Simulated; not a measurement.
# Te2B3, a composed functional: a self-consistent calculation at fixed positions

Program: an electronic-structure code (development build), plane waves with its own PAW datasets. The cell is a known structure type with other elements put in, at an estimated volume. It was generated, and needn't be a real material.

## Input

Lengths are in Å, energies in eV and positions fractional. Keys for the starting density, mixing and convergence are left out.

```yaml
crystal:
  lattice:
    - [3.854537, 0.0, 0.0]
    - [-1.927268, 3.338127, 0.0]
    - [0.0, 0.0, 6.002484]
  atoms:
    - { symbol: Te, position: [0.3333, 0.6667, 0.25] }
    - { symbol: Te, position: [0.6667, 0.3333, 0.75] }
    - { symbol: B, position: [0.25, 0.25, 0.0] }
    - { symbol: B, position: [0.75, 0.0, 0.0] }
    - { symbol: B, position: [0.0, 0.75, 0.0] }
kpoints:
  mp_grid: { grid: [5, 5, 3], shift: [0.0, 0.0, 0.5] }
magnetization:
  spin_polarized: false
scf:
  occupations: { method: gaussian, width: 0.1758 }
  lower_state_search: "off"
hamiltonian:
  pseudopotentials: { kind: paw }
  xc: { exchange: { slater: 0.49, b88: 0.51 }, correlation: vwn5 }
basis:
  ecutwfc: 420
```

## Result

- Free energy: -14352.0244 eV per cell, -2870.4049 eV per atom (its zero depends on the PAW datasets)
- Energy extrapolated to zero smearing: -14352.0088 eV per cell
- Valence electrons: 41
- k-points at the start of the run: 24
- Spin: not polarised

Electrons near each atom are the smooth valence density's integral over a sphere (radii in Å: Te 1.40, B 1.15). The spheres may overlap, only waves up to 11 Å⁻¹ are summed, and the values aren't ionic charges.

| Atom | Electrons |
|---|---|
| Te 1 | 14.53 |
| Te 2 | 14.53 |
| B 3 | 3.50 |
| B 4 | 3.50 |
| B 5 | 3.50 |

Long-wave Fourier components of the smooth valence density, as its integral over the cell times exp(-iG·r), in electrons:

| h k l | d, Å | Re | Im |
|---|---|---|---|
| 0 0 1 | 6.003 | 7.49 | 0.00 |
| 0 1 0 | 3.338 | -8.55 | 0.00 |
| 1 0 0 | 3.338 | -8.55 | 0.00 |
| 1 -1 0 | 3.338 | -8.56 | 0.00 |
| 0 0 2 | 3.001 | -14.4 | 0.00 |
| 0 1 1 | 2.917 | 17.3 | 0.00 |
| 0 1 -1 | 2.917 | -14.4 | 0.00 |
| 1 0 1 | 2.917 | -14.4 | 0.00 |
| 1 0 -1 | 2.917 | 17.3 | 0.00 |
| 1 -1 1 | 2.917 | 17.3 | 0.00 |
| 1 -1 -1 | 2.917 | -14.4 | 0.00 |
| 0 1 2 | 2.232 | 7.77 | 0.00 |
| 0 1 -2 | 2.232 | 7.81 | 0.00 |
| 1 0 2 | 2.232 | 7.81 | 0.00 |

This state isn't known to be the ground state.
